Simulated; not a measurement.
# Mo2Al2B2, a composed functional: a self-consistent calculation at fixed positions

Program: an electronic-structure code (development build), plane waves with its own PAW datasets. The cell matches entry 1528606 of the Crystallography Open Database, at 1.040 times its volume per atom.

## Input

Lengths are in Å, energies in eV and positions fractional. Keys for the starting density, mixing and convergence are left out.

```yaml
crystal:
  lattice:
    - [3.25417, 0.0, 0.0]
    - [1.627085, -7.084304, 0.0]
    - [0.0, 0.0, -3.142726]
  atoms:
    - { symbol: Mo, position: [0.0891, 0.8218, 0.75] }
    - { symbol: Mo, position: [0.9109, 0.1782, 0.25] }
    - { symbol: Al, position: [0.304, 0.392, 0.75] }
    - { symbol: Al, position: [0.696, 0.608, 0.25] }
    - { symbol: B, position: [0.465, 0.07, 0.75] }
    - { symbol: B, position: [0.535, 0.93, 0.25] }
kpoints:
  mp_grid: { grid: [4, 2, 4], shift: [0, 0, 0] }
magnetization:
  spin_polarized: false
scf:
  occupations: { method: fermi_dirac }
hamiltonian:
  pseudopotentials: { kind: paw }
  xc: { preset: r2scan0, exx: 0.389 }
basis:
  ecutwfc: 500
```

## Result

The hybrid ran on the mesh above. Its free energy and density were then corrected to a 6×3×6 mesh, by adding the change that an r2SCAN run showed between the two meshes.

- Free energy: -11328.0253 eV per cell, -1888.0042 eV per atom (its zero depends on the PAW datasets)
- Valence electrons: 40
- k-points at the start of the run: 18
- Spin: not polarised

Electrons near each atom are the smooth valence density's integral over a sphere (radii in Å: Mo 1.40, Al 1.40, B 1.15). The spheres may overlap, only waves up to 11 Å⁻¹ are summed, and the values aren't ionic charges.

| Atom | Electrons |
|---|---|
| Mo 1 | 12.90 |
| Mo 2 | 12.90 |
| Al 3 | 2.41 |
| Al 4 | 2.41 |
| B 5 | 3.14 |
| B 6 | 3.14 |

Long-wave Fourier components of the smooth valence density, as its integral over the cell times exp(-iG·r), in electrons:

| h k l | d, Å | Re | Im |
|---|---|---|---|
| 0 1 0 | 7.084 | 12.0 | 0.00 |
| 0 2 0 | 3.542 | -8.69 | 0.00 |
| 1 0 0 | 3.172 | 10.5 | 0.00 |
| 1 1 0 | 3.172 | 10.5 | 0.00 |
| 0 1 1 | 2.873 | -11.6 | 0.00 |
| 0 1 -1 | 2.873 | 11.6 | 0.00 |
| 1 2 0 | 2.680 | -2.79 | 0.00 |
| 1 -1 0 | 2.680 | -2.79 | 0.00 |
| 0 3 0 | 2.361 | -10.4 | 0.00 |
| 0 2 1 | 2.351 | -7.56 | 0.00 |
| 0 2 -1 | 2.351 | 7.56 | 0.00 |
| 1 0 1 | 2.232 | 5.75 | 0.00 |
| 1 0 -1 | 2.232 | -5.75 | 0.00 |
| 1 1 1 | 2.232 | -5.75 | 0.00 |

This state isn't known to be the ground state.
